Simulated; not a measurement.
# Sr3As3Na3, a composed functional: a self-consistent calculation at fixed positions

Program: an electronic-structure code (development build), plane waves with its own PAW datasets. The cell is strained, with displaced atoms. It was generated, and needn't be a real material.

## Input

Lengths are in Å, energies in eV and positions fractional. Keys for the starting density, mixing and convergence are left out.

```yaml
crystal:
  lattice:
    - [3.856577, 6.563989, -0.011599]
    - [-3.812414, 6.538491, 0.012561]
    - [-0.014149, 0.000325, 4.422998]
  atoms:
    - { symbol: Sr, position: [0.579328, 0.416291, 0.500889] }
    - { symbol: Sr, position: [0.417956, 0.001818, 0.496249] }
    - { symbol: Sr, position: [0.996919, 0.583552, 0.502001] }
    - { symbol: As, position: [0.00227, 0.99943, 0.491575] }
    - { symbol: As, position: [0.332628, 0.329611, 0.994998] }
    - { symbol: As, position: [0.672439, 0.66687, 0.001507] }
    - { symbol: Na, position: [0.247416, 0.759, 0.004973] }
    - { symbol: Na, position: [0.759176, 0.999298, 0.994879] }
    - { symbol: Na, position: [7.5e-05, 0.239699, 0.003482] }
kpoints:
  mp_grid: { grid: [2, 2, 2], shift: [0, 0, 0] }
magnetization:
  spin_polarized: false
scf:
  occupations: { method: gaussian, width: 0.1448 }
hamiltonian:
  pseudopotentials: { kind: paw }
  xc: { exchange: pbe, correlation: pbe, exx: { coeff: 0.196 } }
basis:
  ecutwfc: 420
```

## Result

The hybrid ran on the mesh above. Its free energy and density were then corrected to a 3×3×4 mesh, by adding the change that a PBE run showed between the two meshes.

- Free energy: -29677.3084 eV per cell, -3297.4787 eV per atom (its zero depends on the PAW datasets)
- Valence electrons: 102
- k-points at the start of the run: 8
- Spin: not polarised

Electrons near each atom are the smooth valence density's integral over a sphere (radii in Å: Sr 1.40, As 1.40, Na 1.40). The spheres may overlap, only waves up to 11 Å⁻¹ are summed, and the values aren't ionic charges.

| Atom | Electrons |
|---|---|
| Sr 1 | 8.05 |
| Sr 2 | 8.06 |
| Sr 3 | 8.06 |
| As 4 | 14.14 |
| As 5 | 14.16 |
| As 6 | 14.16 |
| Na 7 | 8.42 |
| Na 8 | 8.43 |
| Na 9 | 8.43 |

Long-wave Fourier components of the smooth valence density, as the integral over the cell of the density times exp(-iG·r), in electrons:

| h k l | d, Å | Re | Im |
|---|---|---|---|
| 1 0 0 | 6.638 | 3.24 | 0.04 |
| 0 1 0 | 6.599 | 3.59 | -0.16 |
| 1 1 0 | 6.551 | 2.30 | -0.17 |
| 0 0 1 | 4.423 | 15.6 | -0.58 |
| 1 -1 0 | 3.834 | 21.9 | 2.03 |
| 2 1 0 | 3.806 | 20.9 | -4.03 |
| 1 2 0 | 3.784 | 21.8 | 2.70 |
| 1 0 -1 | 3.690 | -10.5 | 1.03 |
| 0 1 1 | 3.683 | -10.1 | -0.81 |
| 1 0 1 | 3.671 | -10.7 | -0.42 |
| 1 1 1 | 3.666 | -12.2 | -1.14 |
| 1 1 -1 | 3.665 | -10.4 | 0.60 |
| 0 1 -1 | 3.665 | -10.9 | 0.69 |
| 2 0 0 | 3.319 | 3.03 | 0.92 |

This state isn't known to be the ground state.
